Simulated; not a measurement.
# W2Cl8S2Br, r2SCAN: a self-consistent calculation at fixed positions

Program: an electronic-structure code (development build), plane waves with its own PAW datasets. The cell is a crystal's, with a point defect. It was generated, and needn't be a real material.

## Input

Lengths are in Å, energies in eV and positions fractional. Keys for the starting density, mixing and convergence are left out.

```yaml
crystal:
  lattice:
    - [8.848259, 0.09447, -0.095076]
    - [-2.294215, 5.844615, 0.111336]
    - [-1.906413, -0.064056, 7.030427]
  atoms:
    - { symbol: W, position: [0.761913, 0.120685, 0.228355] }
    - { symbol: W, position: [0.243179, 0.912037, 0.757093] }
    - { symbol: Cl, position: [0.516708, 0.072087, 0.291926] }
    - { symbol: Cl, position: [0.473271, 0.911217, 0.74873] }
    - { symbol: Cl, position: [0.090546, 0.120688, 0.355278] }
    - { symbol: Cl, position: [0.90273, 0.87624, 0.655211] }
    - { symbol: S, position: [0.711036, 0.320698, 0.977486] }
    - { symbol: S, position: [0.300273, 0.670731, 0.057646] }
    - { symbol: Cl, position: [0.715884, 0.478545, 0.475978] }
    - { symbol: Cl, position: [0.295865, 0.501662, 0.576285] }
    - { symbol: Cl, position: [0.899948, 0.745679, 0.139836] }
    - { symbol: Cl, position: [0.103922, 0.242297, 0.849273] }
    - { symbol: Br, position: [0.755109, 0.117593, 0.745607] }
kpoints:
  mp_grid: { grid: [3, 3, 3], shift: [0.5, 0.0, 0.0] }
magnetization:
  spin_polarized: false
scf:
  occupations: { method: gaussian, width: 0.0122 }
  lower_state_search: "off"
hamiltonian:
  pseudopotentials: { kind: paw }
  xc: r2scan
total_charge: -2
basis:
  ecutwfc: 500
```

## Result

- Free energy: -34052.4933 eV per cell, -2619.4226 eV per atom (its zero depends on the PAW datasets)
- Energy extrapolated to zero smearing: -34052.4925 eV per cell
- Valence electrons: 105
- k-points at the start of the run: 14
- Spin: not polarised

Electrons near each atom are the smooth valence density's integral over a sphere (radii in Å: W 1.40, Cl 1.28, S 1.32, Br 1.40). The spheres may overlap, only waves up to 11 Å⁻¹ are summed, and the values aren't ionic charges.

| Atom | Electrons |
|---|---|
| W 1 | 12.35 |
| W 2 | 12.27 |
| Cl 3 | 6.30 |
| Cl 4 | 6.59 |
| Cl 5 | 6.18 |
| Cl 6 | 6.22 |
| S 7 | 5.48 |
| S 8 | 5.05 |
| Cl 9 | 6.16 |
| Cl 10 | 6.16 |
| Cl 11 | 6.15 |
| Cl 12 | 6.15 |
| Br 13 | 6.26 |

Long-wave Fourier components of the smooth valence density, as its integral over the cell times exp(-iG·r), in electrons:

| h k l | d, Å | Re | Im |
|---|---|---|---|
| 1 0 0 | 8.002 | 3.88 | 5.98 |
| 0 0 1 | 7.009 | -0.97 | 7.35 |
| 1 0 -1 | 6.091 | -18.5 | 0.90 |
| 0 1 0 | 5.869 | 24.3 | -5.65 |
| 1 -1 0 | 5.765 | -13.3 | 3.28 |
| 1 -1 -1 | 4.938 | -12.5 | 1.34 |
| 1 0 1 | 4.715 | 20.3 | 0.12 |
| 0 1 1 | 4.519 | -7.55 | 4.71 |
| 0 1 -1 | 4.481 | 11.9 | -3.02 |
| 1 1 0 | 4.110 | 14.7 | 0.98 |
| 1 -1 1 | 4.087 | -6.32 | 1.46 |
| 2 -1 0 | 4.004 | 23.0 | -5.81 |
| 2 0 0 | 4.001 | -22.1 | 2.58 |
| 2 -1 -1 | 3.944 | 3.69 | 2.07 |

This state isn't known to be the ground state.
